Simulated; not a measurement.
# RbHgN3O6, PBE: a self-consistent calculation at fixed positions

Program: an electronic-structure code (development build), plane waves with its own PAW datasets. The cell is a known structure type with other elements put in, then strained and with its atoms displaced. It was generated, and needn't be a real material.

## Input

Lengths are in Å, energies in eV and positions fractional. Keys for the starting density, mixing and convergence are left out.

```yaml
crystal:
  lattice:
    - [5.536122, -0.050983, 0.028864]
    - [-0.050983, 5.519499, 0.01415]
    - [0.028864, 0.01415, 5.492871]
  atoms:
    - { symbol: Rb, position: [0.994276, 0.019955, 0.99581] }
    - { symbol: Hg, position: [0.506696, 0.504337, 0.512261] }
    - { symbol: "N", position: [0.010929, 0.497507, 0.511373] }
    - { symbol: "N", position: [0.492064, 0.989262, 0.504561] }
    - { symbol: "N", position: [0.48562, 0.50917, 0.980508] }
    - { symbol: O, position: [0.996723, 0.24969, 0.496278] }
    - { symbol: O, position: [0.992197, 0.745287, 0.50578] }
    - { symbol: O, position: [0.496681, 0.991795, 0.240584] }
    - { symbol: O, position: [0.497503, 0.017522, 0.774572] }
    - { symbol: O, position: [0.266077, 0.489432, 0.999284] }
    - { symbol: O, position: [0.761865, 0.477579, 0.970964] }
kpoints:
  mp_grid: { grid: [3, 3, 4], shift: [0.5, 0.5, 0.5] }
magnetization:
  spin_polarized: false
scf:
  occupations: { method: fermi_dirac, width: 0.1106 }
  lower_state_search: "off"
hamiltonian:
  pseudopotentials: { kind: paw }
  xc: pbe
basis:
  ecutwfc: 420
```

## Result

- Free energy: -21615.0502 eV per cell, -1965.0046 eV per atom (its zero depends on the PAW datasets)
- Energy extrapolated to zero smearing: -21614.7784 eV per cell
- Valence electrons: 80
- k-points at the start of the run: 18
- Spin: not polarised

Electrons near each atom are the smooth valence density's integral over a sphere (radii in Å: Rb 1.40, Hg 1.40, N 1.02, O 0.95). The spheres may overlap, only waves up to 11 Å⁻¹ are summed, and the values aren't ionic charges.

| Atom | Electrons |
|---|---|
| Rb 1 | 7.46 |
| Hg 2 | 18.48 |
| N 3 | 5.18 |
| N 4 | 4.81 |
| N 5 | 5.37 |
| O 6 | 5.60 |
| O 7 | 5.58 |
| O 8 | 5.49 |
| O 9 | 5.45 |
| O 10 | 5.88 |
| O 11 | 5.41 |

Long-wave Fourier components of the smooth valence density, as its integral over the cell times exp(-iG·r), in electrons:

| h k l | d, Å | Re | Im |
|---|---|---|---|
| 1 0 0 | 5.535 | -14.8 | 0.37 |
| 0 1 0 | 5.519 | -14.6 | -1.33 |
| 0 0 1 | 5.493 | -13.4 | 3.51 |
| 1 -1 0 | 3.945 | 6.55 | 1.21 |
| 1 0 1 | 3.920 | 4.88 | -1.69 |
| 0 1 1 | 3.903 | 8.69 | -4.78 |
| 0 1 -1 | 3.883 | 7.53 | 0.47 |
| 1 0 -1 | 3.878 | 6.60 | 0.57 |
| 1 1 0 | 3.873 | 6.97 | -1.70 |
| 1 -1 1 | 3.210 | 1.42 | 2.09 |
| 1 -1 -1 | 3.198 | -1.87 | -0.09 |
| 1 1 1 | 3.182 | 0.59 | 2.07 |
| 1 1 -1 | 3.149 | 0.84 | -0.46 |
| 2 0 0 | 2.768 | 31.8 | 1.89 |

This state isn't known to be the ground state.
